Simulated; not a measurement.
# K2B6Re2, PBE: a self-consistent calculation at fixed positions

Program: an electronic-structure code (development build), plane waves with its own PAW datasets. The cell is a known structure type with other elements put in, at an estimated volume. It was generated, and needn't be a real material.

## Input

Lengths are in Å, energies in eV and positions fractional. Keys for the starting density, mixing and convergence are left out.

```yaml
crystal:
  lattice:
    - [5.477547, 0.0, 0.0]
    - [-2.738774, 4.743698, 0.0]
    - [0.0, 0.0, 5.490479]
  atoms:
    - { symbol: K, position: [0.3333, 0.6667, 0.25] }
    - { symbol: K, position: [0.6666, 0.3333, 0.75] }
    - { symbol: B, position: [0.774, 0.548, 0.25] }
    - { symbol: B, position: [0.226, 0.774, 0.75] }
    - { symbol: B, position: [0.452, 0.226, 0.25] }
    - { symbol: B, position: [0.226, 0.452, 0.75] }
    - { symbol: B, position: [0.774, 0.226, 0.25] }
    - { symbol: B, position: [0.548, 0.774, 0.75] }
    - { symbol: Re, position: [0.0, 0.0, 0.0] }
    - { symbol: Re, position: [0.0, 0.0, 0.5] }
kpoints:
  mp_grid: { grid: [4, 4, 4], shift: [0.0, 0.0, 0.5] }
magnetization:
  spin_polarized: false
scf:
  occupations: { method: fermi_dirac }
  lower_state_search: "off"
hamiltonian:
  pseudopotentials: { kind: paw }
  xc: pbe
basis:
  ecutwfc: 420
```

## Result

- Free energy: -25737.3772 eV per cell, -2573.7377 eV per atom (its zero depends on the PAW datasets)
- Energy extrapolated to zero smearing: -25737.2446 eV per cell
- Valence electrons: 66
- k-points at the start of the run: 14
- Spin: not polarised

Electrons near each atom are the smooth valence density's integral over a sphere (radii in Å: K 1.40, B 1.15, Re 1.40). The spheres may overlap, only waves up to 11 Å⁻¹ are summed, and the values aren't ionic charges.

| Atom | Electrons |
|---|---|
| K 1 | 8.08 |
| K 2 | 8.08 |
| B 3 | 2.78 |
| B 4 | 2.77 |
| B 5 | 2.77 |
| B 6 | 2.78 |
| B 7 | 2.77 |
| B 8 | 2.77 |
| Re 9 | 13.33 |
| Re 10 | 13.33 |

Long-wave Fourier components of the smooth valence density, as its integral over the cell times exp(-iG·r), in electrons:

| h k l | d, Å | Re | Im |
|---|---|---|---|
| 0 1 0 | 4.744 | 13.2 | 0.00 |
| 1 0 0 | 4.744 | 13.2 | 0.00 |
| 1 -1 0 | 4.744 | 13.2 | 0.00 |
| 0 1 1 | 3.590 | 4.45 | 0.00 |
| 0 1 -1 | 3.590 | -4.45 | 0.00 |
| 1 0 1 | 3.590 | -4.45 | 0.00 |
| 1 0 -1 | 3.590 | 4.45 | 0.00 |
| 1 -1 1 | 3.590 | 4.45 | 0.00 |
| 1 -1 -1 | 3.590 | -4.45 | 0.00 |
| 0 0 2 | 2.745 | -1.70 | 0.00 |
| 1 1 0 | 2.739 | 24.2 | 0.00 |
| 1 -2 0 | 2.739 | 24.2 | 0.00 |
| 2 -1 0 | 2.739 | 24.2 | 0.01 |
| 0 1 2 | 2.376 | 17.0 | 0.00 |

This state isn't known to be the ground state.
